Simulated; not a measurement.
# AuOK2Rb, PBE: a self-consistent calculation at fixed positions

Program: an electronic-structure code (development build), plane waves with its own PAW datasets. The cell is a crystal's, with a point defect. It was generated, and needn't be a real material.

## Input

Lengths are in Å, energies in eV and positions fractional. Keys for the starting density, mixing and convergence are left out.

```yaml
crystal:
  lattice:
    - [5.351534, -0.109269, -0.030544]
    - [-0.109269, 5.4578, -0.118257]
    - [-0.030544, -0.118257, 5.361932]
  atoms:
    - { symbol: Au, position: [0.020351, 0.005069, 0.004467] }
    - { symbol: O, position: [0.502674, 0.495217, 0.499554] }
    - { symbol: K, position: [0.488305, 0.498557, 0.990523] }
    - { symbol: K, position: [0.001271, 0.518917, 0.498976] }
    - { symbol: Rb, position: [0.484183, 0.991574, 0.515679] }
kpoints:
  mp_grid: { grid: [4, 4, 4], shift: [0.5, 0.5, 0.5] }
magnetization:
  spin_polarized: false
scf:
  occupations: { method: fermi_dirac }
  lower_state_search: "off"
hamiltonian:
  pseudopotentials: { kind: paw }
  xc: pbe
basis:
  ecutwfc: 420
```

## Result

- Free energy: -20060.7666 eV per cell, -4012.1533 eV per atom (its zero depends on the PAW datasets)
- Energy extrapolated to zero smearing: -20060.7622 eV per cell
- Valence electrons: 52
- k-points at the start of the run: 32
- Spin: not polarised

Electrons near each atom are the smooth valence density's integral over a sphere (radii in Å: Au 1.40, O 0.95, K 1.40, Rb 1.40). The spheres may overlap, only waves up to 11 Å⁻¹ are summed, and the values aren't ionic charges.

| Atom | Electrons |
|---|---|
| Au 1 | 17.76 |
| O 2 | 5.52 |
| K 3 | 7.86 |
| K 4 | 7.86 |
| Rb 5 | 7.50 |

Long-wave Fourier components of the smooth valence density, as its integral over the cell times exp(-iG·r), in electrons:

| h k l | d, Å | Re | Im |
|---|---|---|---|
| 0 1 0 | 5.450 | 2.85 | 0.45 |
| 0 0 1 | 5.358 | 3.61 | 0.57 |
| 1 0 0 | 5.348 | 3.51 | -3.25 |
| 0 1 -1 | 3.908 | 14.3 | -1.20 |
| 1 -1 0 | 3.898 | 14.2 | -2.18 |
| 1 0 -1 | 3.809 | 12.6 | -0.46 |
| 1 0 1 | 3.761 | 12.5 | -3.03 |
| 1 1 0 | 3.742 | 13.8 | -1.69 |
| 0 1 1 | 3.739 | 13.9 | -1.48 |
| 1 -1 1 | 3.186 | 22.6 | -0.28 |
| 1 1 -1 | 3.126 | 22.1 | -1.13 |
| 1 -1 -1 | 3.119 | 22.3 | 0.61 |
| 1 1 1 | 3.013 | 21.3 | -1.95 |
| 0 2 0 | 2.725 | 27.7 | -1.05 |

This state isn't known to be the ground state.
